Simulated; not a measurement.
# TaS3, LDA: a self-consistent calculation at fixed positions

Program: an electronic-structure code (development build), plane waves with its own PAW datasets. The system is an isolated atom, molecule or cluster in a periodic box.

## Input

Lengths are in Å, energies in eV and positions fractional. Keys for the starting density, mixing and convergence are left out.

```yaml
crystal:
  lattice:
    - [12.388795, 0.0, 0.0]
    - [0.0, 12.388795, 0.0]
    - [0.0, 0.0, 12.388795]
  atoms:
    - { symbol: Ta, position: [0.5, 0.5, 0.5] }
    - { symbol: S, position: [0.370373564, 0.574839811, 0.376885809] }
    - { symbol: S, position: [0.500012964, 0.350297923, 0.623114191] }
    - { symbol: S, position: [0.370373564, 0.574839811, 0.623114191] }
kpoints:
  mp_grid: { grid: [1, 1, 1], shift: [0.0, 0.0, 0.0] }
magnetization:
  spin_polarized: false
scf:
  occupations: { method: gaussian, width: 0.0123 }
  lower_state_search: "off"
hamiltonian:
  pseudopotentials: { kind: paw }
  xc: lda
basis:
  ecutwfc: 420
```

## Result

- Free energy: -12286.2244 eV per cell, -3071.5561 eV per atom (its zero depends on the PAW datasets)
- Energy extrapolated to zero smearing: -12286.2210 eV per cell
- Valence electrons: 31
- k-points at the start of the run: 1
- Spin: not polarised

Electrons near each atom are the smooth valence density's integral over a sphere (radii in Å: Ta 1.40, S 1.32). The spheres may overlap, only waves up to 11 Å⁻¹ are summed, and the values aren't ionic charges.

| Atom | Electrons |
|---|---|
| Ta 1 | 11.00 |
| S 2 | 5.07 |
| S 3 | 5.08 |
| S 4 | 5.01 |

Long-wave Fourier components of the smooth valence density, as its integral over the cell times exp(-iG·r), in electrons:

| h k l | d, Å | Re | Im |
|---|---|---|---|
| 0 0 1 | 12.389 | -24.5 | 4.08 |
| 0 1 0 | 12.389 | -25.8 | 0.45 |
| 1 0 0 | 12.389 | -25.9 | -8.62 |
| 0 1 1 | 8.760 | 24.0 | -2.56 |
| 0 1 -1 | 8.760 | 17.6 | 2.01 |
| 1 0 1 | 8.760 | 20.8 | 2.02 |
| 1 0 -1 | 8.760 | 21.0 | 9.80 |
| 1 1 0 | 8.760 | 25.2 | 8.39 |
| 1 -1 0 | 8.760 | 17.9 | 6.23 |
| 1 1 1 | 7.153 | -23.2 | -3.61 |
| 1 1 -1 | 7.153 | -17.4 | -7.98 |
| 1 -1 1 | 7.153 | -12.2 | -2.06 |
| 1 -1 -1 | 7.153 | -18.3 | -6.45 |
| 0 0 2 | 6.194 | 10.9 | -5.07 |

This state isn't known to be the ground state.
